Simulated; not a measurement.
# Ga12Y2, PBE: a self-consistent calculation at fixed positions

Program: an electronic-structure code (development build), plane waves with its own PAW datasets. The cell is strained, with displaced atoms. It was generated, and needn't be a real material.

## Input

Lengths are in Å, energies in eV and positions fractional. Keys for the starting density, mixing and convergence are left out.

```yaml
crystal:
  lattice:
    - [5.871219, 0.009278, 0.021989]
    - [0.009278, 5.873314, 0.027695]
    - [0.027912, 0.035155, 7.463157]
  atoms:
    - { symbol: Ga, position: [0.006219, 0.00224, 0.162192] }
    - { symbol: Ga, position: [0.985824, 0.995762, 0.839802] }
    - { symbol: Ga, position: [0.493136, 0.480368, 0.830949] }
    - { symbol: Ga, position: [0.511438, 0.506428, 0.16861] }
    - { symbol: Ga, position: [0.68308, 0.182447, 0.350372] }
    - { symbol: Ga, position: [0.80843, 0.68058, 0.345408] }
    - { symbol: Ga, position: [0.306601, 0.817081, 0.350446] }
    - { symbol: Ga, position: [0.189241, 0.300773, 0.348203] }
    - { symbol: Ga, position: [0.696561, 0.811641, 0.64829] }
    - { symbol: Ga, position: [0.822279, 0.319309, 0.663604] }
    - { symbol: Ga, position: [0.322308, 0.17518, 0.646164] }
    - { symbol: Ga, position: [0.193639, 0.682355, 0.654667] }
    - { symbol: "Y", position: [0.016579, 0.505371, 0.9879] }
    - { symbol: "Y", position: [0.493636, 0.005138, 0.991263] }
kpoints:
  mp_grid: { grid: [3, 3, 3], shift: [0.0, 0.0, 0.0] }
magnetization:
  spin_polarized: false
scf:
  occupations: { method: fermi_dirac }
  lower_state_search: "off"
hamiltonian:
  pseudopotentials: { kind: paw }
  xc: pbe
basis:
  ecutwfc: 420
```

## Result

- Free energy: -53097.6248 eV per cell, -3792.6875 eV per atom (its zero depends on the PAW datasets)
- Energy extrapolated to zero smearing: -53097.5834 eV per cell
- Valence electrons: 178
- k-points at the start of the run: 14
- Spin: not polarised

Electrons near each atom are the smooth valence density's integral over a sphere (radii in Å: Ga 1.40, Y 1.40). The spheres may overlap, only waves up to 11 Å⁻¹ are summed, and the values aren't ionic charges.

| Atom | Electrons |
|---|---|
| Ga 1 | 12.35 |
| Ga 2 | 12.37 |
| Ga 3 | 12.37 |
| Ga 4 | 12.32 |
| Ga 5 | 12.09 |
| Ga 6 | 12.14 |
| Ga 7 | 12.14 |
| Ga 8 | 12.12 |
| Ga 9 | 12.12 |
| Ga 10 | 12.18 |
| Ga 11 | 12.15 |
| Ga 12 | 12.16 |
| Y 13 | 8.96 |
| Y 14 | 8.93 |

Long-wave Fourier components of the smooth valence density, as its integral over the cell times exp(-iG·r), in electrons:

| h k l | d, Å | Re | Im |
|---|---|---|---|
| 0 0 1 | 7.463 | -12.1 | 1.47 |
| 0 1 0 | 5.873 | 1.03 | -0.84 |
| 1 0 0 | 5.871 | -0.14 | -0.50 |
| 0 1 1 | 4.636 | 0.50 | -1.82 |
| 1 0 1 | 4.631 | 1.11 | 0.80 |
| 1 0 -1 | 4.598 | 2.09 | -0.55 |
| 0 1 -1 | 4.594 | -1.07 | 0.67 |
| 1 1 0 | 4.159 | 14.3 | 0.87 |
| 1 -1 0 | 4.146 | 15.5 | -2.73 |
| 0 0 2 | 3.731 | -33.7 | 2.24 |
| 1 1 1 | 3.651 | 11.5 | 1.31 |
| 1 -1 -1 | 3.626 | 15.0 | 3.51 |
| 1 -1 1 | 3.622 | 12.5 | -2.04 |
| 1 1 -1 | 3.614 | 19.7 | 2.20 |

This state isn't known to be the ground state.
